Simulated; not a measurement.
# ZnPtC6N6, a composed functional: a self-consistent calculation at fixed positions

Program: an electronic-structure code (development build), plane waves with its own PAW datasets. The cell is strained, with displaced atoms. It was generated, and needn't be a real material.

## Input

Lengths are in Å, energies in eV and positions fractional. Keys for the starting density, mixing and convergence are left out.

```yaml
crystal:
  lattice:
    - [0.02818402, 5.16876014, 5.12894651]
    - [5.1357939, 0.07994841, 5.07718212]
    - [5.24585327, 5.22705512, -0.03011096]
  atoms:
    - { symbol: Zn, position: [0.50268983, 0.49859715, 0.49008638] }
    - { symbol: Pt, position: [0.9863924, 0.01178207, 0.99605553] }
    - { symbol: C, position: [0.19315163, 0.18778854, 0.80934583] }
    - { symbol: C, position: [0.81199605, 0.79845324, 0.20317321] }
    - { symbol: C, position: [0.81535007, 0.18656646, 0.19324116] }
    - { symbol: C, position: [0.19801739, 0.79730877, 0.80614817] }
    - { symbol: C, position: [0.17365491, 0.80957842, 0.20012845] }
    - { symbol: C, position: [0.79843562, 0.20836664, 0.81255762] }
    - { symbol: "N", position: [0.30124466, 0.3062363, 0.69182977] }
    - { symbol: "N", position: [0.69521457, 0.71001192, 0.2918052] }
    - { symbol: "N", position: [0.70681827, 0.30144154, 0.28620414] }
    - { symbol: "N", position: [0.29162801, 0.70398663, 0.70809198] }
    - { symbol: "N", position: [0.29672993, 0.71354693, 0.29319387] }
    - { symbol: "N", position: [0.7139356, 0.30002378, 0.69436863] }
kpoints:
  mp_grid: { grid: [3, 3, 3], shift: [0.0, 0.0, 0.0] }
magnetization:
  spin_polarized: false
scf:
  occupations: { method: tetrahedron }
  lower_state_search: "off"
hamiltonian:
  pseudopotentials: { kind: paw }
  xc:
    exchange: { pbe: { weight: 1.0, kappa: 0.964, mu: 0.1789 } }
    correlation: pbesol
basis:
  ecutwfc: 420
```

## Result

- Free energy: -19572.7462 eV per cell, -1398.0533 eV per atom (its zero depends on the PAW datasets)
- Valence electrons: 84
- k-points at the start of the run: 14
- Spin: not polarised

Electrons near each atom are the smooth valence density's integral over a sphere (radii in Å: Zn 1.40, Pt 1.40, C 1.06, N 1.02). The spheres may overlap, only waves up to 11 Å⁻¹ are summed, and the values aren't ionic charges.

| Atom | Electrons |
|---|---|
| Zn 1 | 11.65 |
| Pt 2 | 18.01 |
| C 3 | 4.72 |
| C 4 | 5.12 |
| C 5 | 5.10 |
| C 6 | 5.36 |
| C 7 | 4.82 |
| C 8 | 5.21 |
| N 9 | 5.34 |
| N 10 | 5.60 |
| N 11 | 5.56 |
| N 12 | 5.79 |
| N 13 | 5.42 |
| N 14 | 5.60 |

Long-wave Fourier components of the smooth valence density, as its integral over the cell times exp(-iG·r), in electrons:

| h k l | d, Å | Re | Im |
|---|---|---|---|
| 0 0 1 | 6.023 | 3.98 | -0.70 |
| 1 1 1 | 5.976 | 4.30 | 0.08 |
| 1 0 0 | 5.934 | 4.53 | 1.63 |
| 0 1 0 | 5.855 | 3.58 | -0.83 |
| 0 1 1 | 5.175 | 43.2 | -0.88 |
| 1 0 1 | 5.157 | 43.4 | 1.99 |
| 1 1 0 | 5.118 | 43.6 | -0.29 |
| 1 1 2 | 3.703 | 13.8 | 2.01 |
| 1 0 -1 | 3.668 | 13.7 | 0.56 |
| 2 1 1 | 3.641 | 14.5 | 1.93 |
| 0 1 -1 | 3.624 | 13.7 | -0.82 |
| 1 2 1 | 3.610 | 13.8 | -0.90 |
| 1 -1 0 | 3.605 | 13.2 | 1.51 |
| 0 1 2 | 3.152 | 2.21 | -2.11 |

This state isn't known to be the ground state.
